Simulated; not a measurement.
# F6Rb2KFe, r2SCAN: a self-consistent calculation at fixed positions

Program: an electronic-structure code (development build), plane waves with its own PAW datasets. The cell is a known structure type with other elements put in, at an estimated volume. It was generated, and needn't be a real material.

## Input

Lengths are in Å, energies in eV and positions fractional. Keys for the starting density, mixing and convergence are left out.

```yaml
crystal:
  lattice:
    - [0.0, 4.35429966, 4.35429966]
    - [4.35429966, 0.0, 4.35429966]
    - [4.35429966, 4.35429966, 0.0]
  atoms:
    - { symbol: F, position: [0.78, 0.22, 0.22] }
    - { symbol: F, position: [0.22, 0.78, 0.22] }
    - { symbol: F, position: [0.22, 0.78, 0.78] }
    - { symbol: F, position: [0.78, 0.22, 0.78] }
    - { symbol: F, position: [0.22, 0.22, 0.78] }
    - { symbol: F, position: [0.78, 0.78, 0.22] }
    - { symbol: Rb, position: [0.25, 0.25, 0.25] }
    - { symbol: Rb, position: [0.75, 0.75, 0.75] }
    - { symbol: K, position: [0.5, 0.5, 0.5] }
    - { symbol: Fe, position: [0.0, 0.0, 0.0] }
kpoints:
  mp_grid: { grid: [4, 4, 4], shift: [0.0, 0.0, 0.0] }
magnetization:
  spin_polarized: false
scf:
  occupations: { method: cold, width: 0.1138 }
  lower_state_search: "off"
hamiltonian:
  pseudopotentials: { kind: paw }
  xc: r2scan
basis:
  ecutwfc: 500
```

## Result

- Free energy: -17452.4797 eV per cell, -1745.2480 eV per atom (its zero depends on the PAW datasets)
- Energy extrapolated to zero smearing: -17452.4730 eV per cell
- Valence electrons: 85
- k-points at the start of the run: 8
- Spin: not polarised

Electrons near each atom are the smooth valence density's integral over a sphere (radii in Å: F 0.96, Rb 1.40, K 1.40, Fe 1.40). The spheres may overlap, only waves up to 11 Å⁻¹ are summed, and the values aren't ionic charges.

| Atom | Electrons |
|---|---|
| F 1 | 6.73 |
| F 2 | 6.73 |
| F 3 | 6.73 |
| F 4 | 6.73 |
| F 5 | 6.73 |
| F 6 | 6.73 |
| Rb 7 | 7.45 |
| Rb 8 | 7.45 |
| K 9 | 7.96 |
| Fe 10 | 16.45 |

Long-wave Fourier components of the smooth valence density, as its integral over the cell times exp(-iG·r), in electrons:

| h k l | d, Å | Re | Im |
|---|---|---|---|
| 0 0 1 | 5.028 | 14.0 | 0.00 |
| 0 1 0 | 5.028 | 14.0 | 0.00 |
| 1 0 0 | 5.028 | 14.0 | 0.00 |
| 1 1 1 | 5.028 | 14.0 | 0.00 |
| 0 1 1 | 4.354 | 21.4 | 0.00 |
| 1 0 1 | 4.354 | 21.4 | 0.00 |
| 1 1 0 | 4.354 | 21.4 | 0.00 |
| 0 1 -1 | 3.079 | 15.5 | 0.00 |
| 1 0 -1 | 3.079 | 15.5 | 0.00 |
| 1 1 2 | 3.079 | 15.5 | 0.00 |
| 1 -1 0 | 3.079 | 15.5 | 0.00 |
| 1 2 1 | 3.079 | 15.5 | 0.00 |
| 2 1 1 | 3.079 | 15.5 | 0.00 |
| 0 1 2 | 2.626 | 4.27 | 0.00 |

This state isn't known to be the ground state.
